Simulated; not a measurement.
# EuZn, PBE: a self-consistent calculation at fixed positions

Program: an electronic-structure code (development build), plane waves with its own PAW datasets. The cell is a known structure type with other elements put in, at an estimated volume. It was generated, and needn't be a real material.

## Input

Lengths are in Å, energies in eV and positions fractional. Keys for the starting density, mixing and convergence are left out.

```yaml
crystal:
  lattice:
    - [3.664083, 0.0, 0.0]
    - [0.0, 3.664083, 0.0]
    - [0.0, 0.0, 3.664083]
  atoms:
    - { symbol: Eu, position: [0.0, 0.0, 0.0] }
    - { symbol: Zn, position: [0.5, 0.5, 0.5] }
kpoints:
  mp_grid: { grid: [5, 5, 5], shift: [0.5, 0.5, 0.5] }
magnetization:
  spin_polarized: false
scf:
  occupations: { method: fermi_dirac }
  lower_state_search: "off"
hamiltonian:
  pseudopotentials: { kind: paw }
  xc: pbe
basis:
  ecutwfc: 420
```

## Result

- Free energy: -12079.5978 eV per cell, -6039.7989 eV per atom (its zero depends on the PAW datasets)
- Energy extrapolated to zero smearing: -12079.1922 eV per cell
- Valence electrons: 29
- k-points at the start of the run: 10
- Spin: not polarised

Electrons near each atom are the smooth valence density's integral over a sphere (radii in Å: Eu 1.40, Zn 1.40). The spheres may overlap, only waves up to 11 Å⁻¹ are summed, and the values aren't ionic charges.

| Atom | Electrons |
|---|---|
| Eu 1 | 14.72 |
| Zn 2 | 11.22 |

Long-wave Fourier components of the smooth valence density, as its integral over the cell times exp(-iG·r), in electrons:

| h k l | d, Å | Re | Im |
|---|---|---|---|
| 0 0 1 | 3.664 | 1.88 | 0.00 |
| 0 1 0 | 3.664 | 1.88 | 0.00 |
| 1 0 0 | 3.664 | 1.88 | 0.00 |
| 0 1 1 | 2.591 | 16.0 | 0.00 |
| 0 1 -1 | 2.591 | 16.0 | 0.00 |
| 1 0 1 | 2.591 | 16.0 | 0.00 |
| 1 0 -1 | 2.591 | 16.0 | 0.00 |
| 1 1 0 | 2.591 | 16.0 | 0.00 |
| 1 -1 0 | 2.591 | 16.0 | 0.00 |
| 1 1 1 | 2.115 | -0.06 | 0.00 |
| 1 1 -1 | 2.115 | -0.06 | 0.00 |
| 1 -1 1 | 2.115 | -0.06 | 0.00 |
| 1 -1 -1 | 2.115 | -0.06 | 0.00 |
| 0 0 2 | 1.832 | 11.0 | 0.00 |

This state isn't known to be the ground state.
